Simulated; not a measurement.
# Pr2Cu2P2, PBE: a self-consistent calculation at fixed positions

Program: an electronic-structure code (development build), plane waves with its own PAW datasets. The cell is a known structure type with other elements put in, at an estimated volume. It was generated, and needn't be a real material.

## Input

Lengths are in Å, energies in eV and positions fractional. Keys for the starting density, mixing and convergence are left out.

```yaml
crystal:
  lattice:
    - [3.84621736, 0.0, 0.0]
    - [0.0, 3.84621736, 0.0]
    - [0.0, 0.0, 7.88941392]
  atoms:
    - { symbol: Pr, position: [0.25, 0.25, 0.67362], spin: 2.0 }
    - { symbol: Pr, position: [0.75, 0.75, 0.32638], spin: -2.0 }
    - { symbol: Cu, position: [0.25, 0.25, 0.0516], spin: 1.0 }
    - { symbol: Cu, position: [0.75, 0.75, 0.9484], spin: -1.0 }
    - { symbol: P, position: [0.25, 0.25, 0.3395], spin: 0.0 }
    - { symbol: P, position: [0.75, 0.75, 0.6605], spin: 0.0 }
kpoints:
  mp_grid: { grid: [5, 5, 3], shift: [0.0, 0.0, 0.5] }
magnetization:
  spin_polarized: true
scf:
  occupations: { method: fermi_dirac, width: 0.0286 }
hamiltonian:
  pseudopotentials: { kind: paw }
  xc: pbe
basis:
  ecutwfc: 420
```

## Result

- Free energy: -28634.3432 eV per cell, -4772.3905 eV per atom (its zero depends on the PAW datasets)
- Energy extrapolated to zero smearing: -28634.3304 eV per cell
- Valence electrons: 74
- k-points at the start of the run: 38 (the crystal's symmetry wasn't imposed)
- Spin: collinear
- Total spin moment of the cell: about 0.0 μB

Electrons near each atom are the smooth valence density's integral over a sphere (radii in Å: Pr 1.40, Cu 1.40, P 1.39). The spheres may overlap, only waves up to 11 Å⁻¹ are summed, and the values aren't ionic charges. The spin moments are the program's own, from other spheres that don't overlap.

| Atom | Electrons | Spin moment, μB |
|---|---|---|
| Pr 1 | 10.60 | 1.70 |
| Pr 2 | 10.60 | -1.70 |
| Cu 3 | 18.38 | -0.01 |
| Cu 4 | 18.38 | 0.01 |
| P 5 | 4.92 | 0.03 |
| P 6 | 4.92 | -0.03 |

Long-wave Fourier components of the smooth valence density, as its integral over the cell times exp(-iG·r), in electrons:

| h k l | d, Å | Re | Im |
|---|---|---|---|
| 0 0 1 | 7.889 | 19.4 | 0.00 |
| 0 0 2 | 3.945 | 14.5 | 0.00 |
| 0 1 1 | 3.457 | -1.97 | 0.00 |
| 0 1 -1 | 3.457 | 1.97 | 0.00 |
| 1 0 1 | 3.457 | -1.97 | 0.00 |
| 1 0 -1 | 3.457 | 1.97 | 0.00 |
| 0 1 2 | 2.754 | -22.2 | 0.00 |
| 0 1 -2 | 2.754 | 22.2 | 0.00 |
| 1 0 2 | 2.754 | -22.2 | 0.00 |
| 1 0 -2 | 2.754 | 22.2 | 0.00 |
| 1 1 0 | 2.720 | -40.0 | 0.00 |
| 1 -1 0 | 2.720 | 40.0 | 0.00 |
| 0 0 3 | 2.630 | 27.0 | 0.00 |
| 1 1 1 | 2.571 | -20.1 | 0.00 |

This state isn't known to be the ground state. An open f shell has many self-consistent states, and a run often ends in a higher one.
